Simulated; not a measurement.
# CuISe2, a composed functional: a self-consistent calculation at fixed positions

Program: an electronic-structure code (development build), plane waves with its own PAW datasets. The cell is a known structure type with other elements put in, at an estimated volume. It was generated, and needn't be a real material.

## Input

Lengths are in Å, energies in eV and positions fractional. Keys for the starting density, mixing and convergence are left out.

```yaml
crystal:
  lattice:
    - [2.024472, 3.506481, 0.0]
    - [-2.024472, 3.506481, 0.0]
    - [0.0, -2.337654, 7.317964]
  atoms:
    - { symbol: Cu, position: [0.5, 0.5, 0.5] }
    - { symbol: I, position: [0.0, 0.0, 0.0] }
    - { symbol: Se, position: [0.2655, 0.2655, 0.7965] }
    - { symbol: Se, position: [0.7345, 0.7345, 0.2035] }
kpoints:
  mp_grid: { grid: [5, 5, 3], shift: [0.0, 0.0, 0.5] }
magnetization:
  spin_polarized: false
scf:
  occupations: { method: cold, width: 0.0157 }
  lower_state_search: "off"
hamiltonian:
  pseudopotentials: { kind: paw }
  xc:
    exchange: { pbe: { weight: 1.0, kappa: 0.561, mu: 0.1813 } }
    correlation: lda
basis:
  ecutwfc: 420
```

## Result

- Free energy: -25135.4001 eV per cell, -6283.8500 eV per atom (its zero depends on the PAW datasets)
- Energy extrapolated to zero smearing: -25135.4001 eV per cell
- Valence electrons: 68
- k-points at the start of the run: 24
- Spin: not polarised

Electrons near each atom are the smooth valence density's integral over a sphere (radii in Å: Cu 1.40, I 1.40, Se 1.40). The spheres may overlap, only waves up to 11 Å⁻¹ are summed, and the values aren't ionic charges.

| Atom | Electrons |
|---|---|
| Cu 1 | 17.92 |
| I 2 | 15.10 |
| Se 3 | 14.93 |
| Se 4 | 14.93 |

Long-wave Fourier components of the smooth valence density, as its integral over the cell times exp(-iG·r), in electrons:

| h k l | d, Å | Re | Im |
|---|---|---|---|
| 0 0 1 | 7.318 | 5.71 | 0.00 |
| 0 0 2 | 3.659 | 7.03 | 0.00 |
| 1 1 -1 | 3.463 | -6.55 | 0.00 |
| 0 1 0 | 3.463 | -6.55 | 0.00 |
| 1 0 0 | 3.463 | -6.55 | 0.00 |
| 0 1 -1 | 3.340 | 3.40 | 0.00 |
| 1 1 0 | 3.340 | 3.40 | 0.00 |
| 1 0 -1 | 3.340 | 3.40 | 0.00 |
| 0 1 1 | 2.955 | 44.3 | 0.00 |
| 1 1 -2 | 2.955 | 44.3 | 0.00 |
| 1 0 1 | 2.955 | 44.3 | 0.00 |
| 0 1 -2 | 2.740 | -14.3 | 0.00 |
| 1 1 1 | 2.740 | -14.3 | 0.00 |
| 1 0 -2 | 2.740 | -14.3 | 0.00 |

This state isn't known to be the ground state.
